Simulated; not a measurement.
# Se6Yb2Nd2, r2SCAN: a self-consistent calculation at fixed positions

Program: an electronic-structure code (development build), plane waves with its own PAW datasets. The cell is disordered. It was generated, and needn't be a real material.

## Input

Lengths are in Å, energies in eV and positions fractional. Keys for the starting density, mixing and convergence are left out.

```yaml
crystal:
  lattice:
    - [6.460294, -0.143804, 1.055645]
    - [1.476821, 6.070809, -0.320975]
    - [-0.527633, 0.687354, 6.464097]
  atoms:
    - { symbol: Se, position: [0.026907, 0.191874, 0.080513] }
    - { symbol: Se, position: [0.79323, 0.955152, 0.943156] }
    - { symbol: Yb, position: [0.698302, 0.334728, 0.426671] }
    - { symbol: Yb, position: [0.417499, 0.793251, 0.115875] }
    - { symbol: Se, position: [0.124536, 0.307861, 0.54555] }
    - { symbol: Se, position: [0.3233, 0.354066, 0.200006] }
    - { symbol: Se, position: [0.37532, 0.363131, 0.80915] }
    - { symbol: Se, position: [0.967072, 0.553952, 0.872902] }
    - { symbol: Nd, position: [0.99108, 0.794889, 0.455193] }
    - { symbol: Nd, position: [0.461464, 0.910932, 0.612717] }
kpoints:
  mp_grid: { grid: [3, 3, 3], shift: [0.5, 0.0, 0.0] }
magnetization:
  spin_polarized: false
scf:
  occupations: { method: fermi_dirac, width: 0.0654 }
  lower_state_search: standard
hamiltonian:
  pseudopotentials: { kind: paw }
  xc: r2scan
basis:
  ecutwfc: 500
```

## Result

- Free energy: -75168.8127 eV per cell, -7516.8813 eV per atom (its zero depends on the PAW datasets)
- Energy extrapolated to zero smearing: -75168.5916 eV per cell
- Valence electrons: 172
- k-points at the start of the run: 14
- Spin: not polarised

Electrons near each atom are the smooth valence density's integral over a sphere (radii in Å: Se 1.40, Yb 1.40, Nd 1.40). The spheres may overlap, only waves up to 11 Å⁻¹ are summed, and the values aren't ionic charges.

| Atom | Electrons |
|---|---|
| Se 1 | 15.11 |
| Se 2 | 15.01 |
| Yb 3 | 22.03 |
| Yb 4 | 22.03 |
| Se 5 | 15.21 |
| Se 6 | 15.18 |
| Se 7 | 15.11 |
| Se 8 | 15.06 |
| Nd 9 | 11.54 |
| Nd 10 | 11.58 |

Long-wave Fourier components of the smooth valence density, as its integral over the cell times exp(-iG·r), in electrons:

| h k l | d, Å | Re | Im |
|---|---|---|---|
| 0 0 1 | 6.501 | 9.26 | -7.46 |
| 1 0 0 | 6.394 | 0.58 | -11.2 |
| 0 1 0 | 6.125 | -10.3 | -21.5 |
| 1 1 0 | 4.949 | -10.4 | 1.03 |
| 1 0 1 | 4.734 | -3.78 | 0.20 |
| 0 1 1 | 4.496 | 7.28 | 14.2 |
| 0 1 -1 | 4.421 | 13.6 | 20.5 |
| 1 0 -1 | 4.402 | 4.33 | -18.2 |
| 1 1 1 | 4.078 | -27.0 | -23.4 |
| 1 -1 0 | 4.035 | 1.29 | 21.8 |
| 1 1 -1 | 3.812 | 10.6 | 26.1 |
| 1 -1 1 | 3.483 | 16.2 | 31.9 |
| 1 -1 -1 | 3.376 | 6.48 | 28.5 |
| 0 0 2 | 3.251 | 25.9 | -2.34 |

This state isn't known to be the ground state.
